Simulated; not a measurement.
# Ho2Se2O6, r2SCAN: a self-consistent calculation at fixed positions

Program: an electronic-structure code (development build), plane waves with its own PAW datasets. The cell is a known structure type with other elements put in, at an estimated volume. It was generated, and needn't be a real material.

## Input

Lengths are in Å, energies in eV and positions fractional. Keys for the starting density, mixing and convergence are left out.

```yaml
crystal:
  lattice:
    - [6.492901, 0.0, 0.0]
    - [0.0, 5.410487, 0.0]
    - [-1.31795, 0.0, 4.20069]
  atoms:
    - { symbol: Ho, position: [0.7016, 0.25, 0.3473] }
    - { symbol: Ho, position: [0.2984, 0.75, 0.6527] }
    - { symbol: Se, position: [0.1566, 0.25, 0.0639] }
    - { symbol: Se, position: [0.8434, 0.75, 0.9361] }
    - { symbol: O, position: [0.1081, 0.25, 0.6735] }
    - { symbol: O, position: [0.8919, 0.75, 0.3265] }
    - { symbol: O, position: [0.3287, 0.4855, 0.1743] }
    - { symbol: O, position: [0.6713, 0.9855, 0.8257] }
    - { symbol: O, position: [0.6713, 0.5145, 0.8257] }
    - { symbol: O, position: [0.3287, 0.0145, 0.1743] }
kpoints:
  mp_grid: { grid: [3, 4, 4], shift: [0.0, 0.5, 0.5] }
magnetization:
  spin_polarized: false
scf:
  occupations: { method: cold, width: 0.0416 }
  lower_state_search: standard
hamiltonian:
  pseudopotentials: { kind: paw }
  xc: r2scan
basis:
  ecutwfc: 500
```

## Result

- Free energy: -37026.3220 eV per cell, -3702.6322 eV per atom (its zero depends on the PAW datasets)
- Energy extrapolated to zero smearing: -37026.3086 eV per cell
- Valence electrons: 110
- k-points at the start of the run: 12
- Spin: not polarised

Electrons near each atom are the smooth valence density's integral over a sphere (radii in Å: Ho 1.40, Se 1.40, O 0.95). The spheres may overlap, only waves up to 11 Å⁻¹ are summed, and the values aren't ionic charges.

| Atom | Electrons |
|---|---|
| Ho 1 | 18.81 |
| Ho 2 | 18.81 |
| Se 3 | 17.33 |
| Se 4 | 17.33 |
| O 5 | 5.83 |
| O 6 | 5.83 |
| O 7 | 5.84 |
| O 8 | 5.84 |
| O 9 | 5.84 |
| O 10 | 5.84 |

Long-wave Fourier components of the smooth valence density, as its integral over the cell times exp(-iG·r), in electrons:

| h k l | d, Å | Re | Im |
|---|---|---|---|
| 1 0 0 | 6.195 | 2.78 | 0.00 |
| 0 0 1 | 4.201 | 9.21 | 0.00 |
| 1 0 -1 | 4.092 | 3.47 | 0.00 |
| 1 1 0 | 4.075 | 1.92 | 0.00 |
| 1 -1 0 | 4.075 | -1.92 | 0.00 |
| 0 1 1 | 3.318 | -25.8 | 0.00 |
| 0 1 -1 | 3.318 | 25.8 | 0.00 |
| 1 1 -1 | 3.264 | -40.1 | 0.00 |
| 1 -1 -1 | 3.264 | 40.1 | 0.00 |
| 2 0 0 | 3.098 | -39.1 | 0.00 |
| 1 0 1 | 3.075 | 13.9 | 0.00 |
| 2 0 -1 | 2.950 | -0.52 | 0.00 |
| 0 2 0 | 2.705 | -37.2 | 0.00 |
| 2 1 0 | 2.688 | -39.6 | 0.00 |

This state isn't known to be the ground state.
